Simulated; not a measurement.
# PdTl5, a composed functional: a self-consistent calculation at fixed positions

Program: an electronic-structure code (development build), plane waves with its own PAW datasets. The cell is a known structure type with other elements put in, at an estimated volume. It was generated, and needn't be a real material.

## Input

Lengths are in Å, energies in eV and positions fractional. Keys for the starting density, mixing and convergence are left out.

```yaml
crystal:
  lattice:
    - [3.186193, 5.518643, 0.0]
    - [-3.186193, 5.518643, 0.0]
    - [0.0, 0.0, 4.949599]
  atoms:
    - { symbol: Pd, position: [0.0, 0.0, 0.0] }
    - { symbol: Tl, position: [0.3333, 0.3334, 0.0] }
    - { symbol: Tl, position: [0.6666, 0.6667, 0.0] }
    - { symbol: Tl, position: [0.5, 0.5, 0.5] }
    - { symbol: Tl, position: [0.5, 0.0, 0.5] }
    - { symbol: Tl, position: [0.0, 0.5, 0.5] }
kpoints:
  mp_grid: { grid: [3, 3, 4], shift: [0.0, 0.0, 0.5] }
magnetization:
  spin_polarized: false
scf:
  occupations: { method: fermi_dirac, width: 0.0435 }
  lower_state_search: "off"
hamiltonian:
  pseudopotentials: { kind: paw }
  xc:
    exchange: { pbe: { weight: 1.0, kappa: 0.531, mu: 0.2704 } }
    correlation: { pbe: { weight: 1.0, beta: 0.0858 } }
basis:
  ecutwfc: 420
```

## Result

- Free energy: -64465.6060 eV per cell, -10744.2677 eV per atom (its zero depends on the PAW datasets)
- Energy extrapolated to zero smearing: -64465.5873 eV per cell
- Valence electrons: 83
- k-points at the start of the run: 8
- Spin: not polarised

Electrons near each atom are the smooth valence density's integral over a sphere (radii in Å: Pd 1.40, Tl 1.40). The spheres may overlap, only waves up to 11 Å⁻¹ are summed, and the values aren't ionic charges.

| Atom | Electrons |
|---|---|
| Pd 1 | 16.90 |
| Tl 2 | 11.33 |
| Tl 3 | 11.33 |
| Tl 4 | 11.31 |
| Tl 5 | 11.31 |
| Tl 6 | 11.31 |

Long-wave Fourier components of the smooth valence density, as its integral over the cell times exp(-iG·r), in electrons:

| h k l | d, Å | Re | Im |
|---|---|---|---|
| 0 1 0 | 5.519 | -5.27 | 0.00 |
| 1 0 0 | 5.519 | -5.27 | 0.00 |
| 1 1 0 | 5.519 | -5.26 | 0.00 |
| 0 0 1 | 4.950 | 5.33 | 0.00 |
| 0 1 1 | 3.685 | 13.4 | 0.00 |
| 0 1 -1 | 3.685 | 13.4 | 0.00 |
| 1 0 1 | 3.685 | 13.4 | 0.00 |
| 1 0 -1 | 3.685 | 13.4 | 0.00 |
| 1 1 1 | 3.685 | 13.4 | 0.00 |
| 1 1 -1 | 3.685 | 13.4 | 0.00 |
| 1 -1 0 | 3.186 | 19.7 | 0.01 |
| 1 2 0 | 3.186 | 19.7 | 0.00 |
| 2 1 0 | 3.186 | 19.7 | 0.00 |
| 0 2 0 | 2.759 | 23.4 | 0.00 |

This state isn't known to be the ground state.
